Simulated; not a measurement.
# Ag2Yb2, PBE +U: a self-consistent calculation at fixed positions

Program: an electronic-structure code (development build), plane waves with its own PAW datasets. The cell matches entry 2310067 of the Crystallography Open Database, at 1.011 times its volume per atom.

## Input

Lengths are in Å, energies in eV and positions fractional. Keys for the starting density, mixing and convergence are left out.

```yaml
crystal:
  lattice:
    - [3.69161941, 3.69161941, 0.0]
    - [0.0, 3.69161941, 3.69161941]
    - [3.69161941, 0.0, 3.69161941]
  atoms:
    - { symbol: Ag, position: [0.0, 0.0, 0.0] }
    - { symbol: Ag, position: [0.5, 0.5, 0.5] }
    - { symbol: Yb, position: [0.25, 0.25, 0.25] }
    - { symbol: Yb, position: [0.75, 0.75, 0.75] }
kpoints:
  mp_grid: { grid: [4, 4, 4], shift: [0.0, 0.0, 0.0] }
magnetization:
  spin_polarized: false
scf:
  occupations: { method: fermi_dirac }
hamiltonian:
  pseudopotentials: { kind: paw }
  xc: pbe
  hubbard:
    projectors: all-electron-ortho-atomic
    sites: [{ species: Yb, l: f, u_eff: 2.49 }]
basis:
  ecutwfc: 420
```

## Result

- Free energy: -42772.1259 eV per cell, -10693.0315 eV per atom (its zero depends on the PAW datasets)
- Energy extrapolated to zero smearing: -42772.0746 eV per cell
- Valence electrons: 86
- k-points at the start of the run: 8
- Spin: not polarised

Electrons near each atom are the smooth valence density's integral over a sphere (radii in Å: Ag 1.40, Yb 1.40). The spheres may overlap, only waves up to 11 Å⁻¹ are summed, and the values aren't ionic charges.

| Atom | Electrons |
|---|---|
| Ag 1 | 18.05 |
| Ag 2 | 18.05 |
| Yb 3 | 22.06 |
| Yb 4 | 22.06 |

Eigenvalues of the Hubbard occupation matrices (for one spin):

- Yb 3 4f: 0.99 0.99 0.99 0.99 0.99 0.99 0.99
- Yb 4 4f: 0.99 0.99 0.99 0.99 0.99 0.99 0.99

Long-wave Fourier components of the smooth valence density, as its integral over the cell times exp(-iG·r), in electrons:

| h k l | d, Å | Re | Im |
|---|---|---|---|
| 0 1 1 | 3.692 | -7.85 | 0.00 |
| 1 0 1 | 3.692 | -7.85 | 0.00 |
| 1 1 0 | 3.692 | -7.85 | 0.00 |
| 0 1 -1 | 2.610 | 52.7 | 0.00 |
| 1 0 -1 | 2.610 | 52.7 | 0.00 |
| 1 1 2 | 2.610 | 52.7 | 0.00 |
| 1 2 1 | 2.610 | 52.7 | 0.00 |
| 1 -1 0 | 2.610 | 52.7 | 0.00 |
| 2 1 1 | 2.610 | 52.7 | 0.00 |
| 0 0 2 | 2.131 | -7.64 | 0.00 |
| 0 2 0 | 2.131 | -7.64 | 0.00 |
| 2 0 0 | 2.131 | -7.64 | 0.00 |
| 2 2 2 | 2.131 | -7.64 | 0.00 |
| 0 2 2 | 1.846 | 36.7 | 0.00 |

This state isn't known to be the ground state.
